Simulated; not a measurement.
# BiSb, RPBE: a self-consistent calculation at fixed positions

Program: an electronic-structure code (development build), plane waves with its own PAW datasets. The cell is a known structure type with other elements put in, at an estimated volume. It was generated, and needn't be a real material.

## Input

Lengths are in Å, energies in eV and positions fractional. Keys for the starting density, mixing and convergence are left out.

```yaml
crystal:
  lattice:
    - [0.0, 3.171151, 3.171151]
    - [3.171151, 0.0, 3.171151]
    - [3.171151, 3.171151, 0.0]
  atoms:
    - { symbol: Bi, position: [0.0, 0.0, 0.0] }
    - { symbol: Sb, position: [0.5, 0.5, 0.5] }
kpoints:
  mp_grid: { grid: [5, 5, 5], shift: [0.0, 0.0, 0.0] }
magnetization:
  spin_polarized: false
scf:
  occupations: { method: fermi_dirac, width: 0.0668 }
  lower_state_search: "off"
hamiltonian:
  pseudopotentials: { kind: paw }
  xc: rpbe
basis:
  ecutwfc: 420
```

## Result

- Free energy: -18905.1850 eV per cell, -9452.5925 eV per atom (its zero depends on the PAW datasets)
- Energy extrapolated to zero smearing: -18905.1774 eV per cell
- Valence electrons: 30
- k-points at the start of the run: 10
- Spin: not polarised

Electrons near each atom are the smooth valence density's integral over a sphere (radii in Å: Bi 1.40, Sb 1.40). The spheres may overlap, only waves up to 11 Å⁻¹ are summed, and the values aren't ionic charges.

| Atom | Electrons |
|---|---|
| Bi 1 | 12.75 |
| Sb 2 | 13.04 |

Long-wave Fourier components of the smooth valence density, as its integral over the cell times exp(-iG·r), in electrons:

| h k l | d, Å | Re | Im |
|---|---|---|---|
| 0 0 1 | 3.662 | -0.80 | 0.00 |
| 0 1 0 | 3.662 | -0.80 | 0.00 |
| 1 0 0 | 3.662 | -0.80 | 0.00 |
| 1 1 1 | 3.662 | -0.80 | 0.00 |
| 0 1 1 | 3.171 | 17.6 | 0.00 |
| 1 0 1 | 3.171 | 17.6 | 0.00 |
| 1 1 0 | 3.171 | 17.6 | 0.00 |
| 1 2 1 | 2.242 | 12.0 | 0.00 |
| 2 1 1 | 2.242 | 12.0 | 0.00 |
| 0 1 -1 | 2.242 | 12.0 | 0.00 |
| 1 0 -1 | 2.242 | 12.0 | 0.00 |
| 1 1 2 | 2.242 | 12.0 | 0.00 |
| 1 -1 0 | 2.242 | 12.0 | 0.00 |
| 0 1 2 | 1.912 | -1.50 | 0.00 |

This state isn't known to be the ground state.
